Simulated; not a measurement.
# Zn2S2, PBE: a self-consistent calculation at fixed positions

Program: an electronic-structure code (development build), plane waves with its own PAW datasets. The cell is strained, with displaced atoms. It was generated, and needn't be a real material.

## Input

Lengths are in Å, energies in eV and positions fractional. Keys for the starting density, mixing and convergence are left out.

```yaml
crystal:
  lattice:
    - [2.067545, 3.455418, -0.029399]
    - [-1.733976, 3.262832, -0.1115]
    - [0.1343, -0.133068, 6.491772]
  atoms:
    - { symbol: Zn, position: [0.647995, 0.669776, 0.991818] }
    - { symbol: Zn, position: [0.290418, 0.336249, 0.498897] }
    - { symbol: S, position: [0.589087, 0.69146, 0.3565] }
    - { symbol: S, position: [0.340396, 0.302648, 0.870145] }
kpoints:
  mp_grid: { grid: [5, 6, 3], shift: [0.0, 0.5, 0.5] }
magnetization:
  spin_polarized: false
scf:
  occupations: { method: fermi_dirac }
  lower_state_search: "off"
hamiltonian:
  pseudopotentials: { kind: paw }
  xc: pbe
basis:
  ecutwfc: 420
```

## Result

- Free energy: -8445.0436 eV per cell, -2111.2609 eV per atom (its zero depends on the PAW datasets)
- Energy extrapolated to zero smearing: -8445.0436 eV per cell
- Valence electrons: 36
- k-points at the start of the run: 45
- Spin: not polarised

Electrons near each atom are the smooth valence density's integral over a sphere (radii in Å: Zn 1.40, S 1.32). The spheres may overlap, only waves up to 11 Å⁻¹ are summed, and the values aren't ionic charges.

| Atom | Electrons |
|---|---|
| Zn 1 | 11.43 |
| Zn 2 | 11.34 |
| S 3 | 5.43 |
| S 4 | 5.45 |

Long-wave Fourier components of the smooth valence density, as its integral over the cell times exp(-iG·r), in electrons:

| h k l | d, Å | Re | Im |
|---|---|---|---|
| 0 0 1 | 6.482 | 0.31 | 0.18 |
| 1 0 0 | 3.447 | -12.2 | -2.53 |
| 1 1 0 | 3.344 | -12.4 | -2.37 |
| 0 0 2 | 3.241 | 16.5 | 6.98 |
| 0 1 0 | 3.159 | -10.6 | 0.13 |
| 1 0 1 | 3.067 | -0.10 | 13.0 |
| 1 1 -1 | 3.027 | 4.77 | -9.65 |
| 1 0 -1 | 3.021 | -4.82 | 12.0 |
| 1 1 1 | 2.919 | -1.33 | -11.4 |
| 0 1 -1 | 2.908 | -2.88 | 11.3 |
| 0 1 1 | 2.776 | 3.08 | 11.1 |
| 1 0 2 | 2.383 | -5.85 | -3.95 |
| 1 1 -2 | 2.381 | -8.87 | 0.51 |
| 1 0 -2 | 2.340 | -5.78 | 1.15 |

This state isn't known to be the ground state.
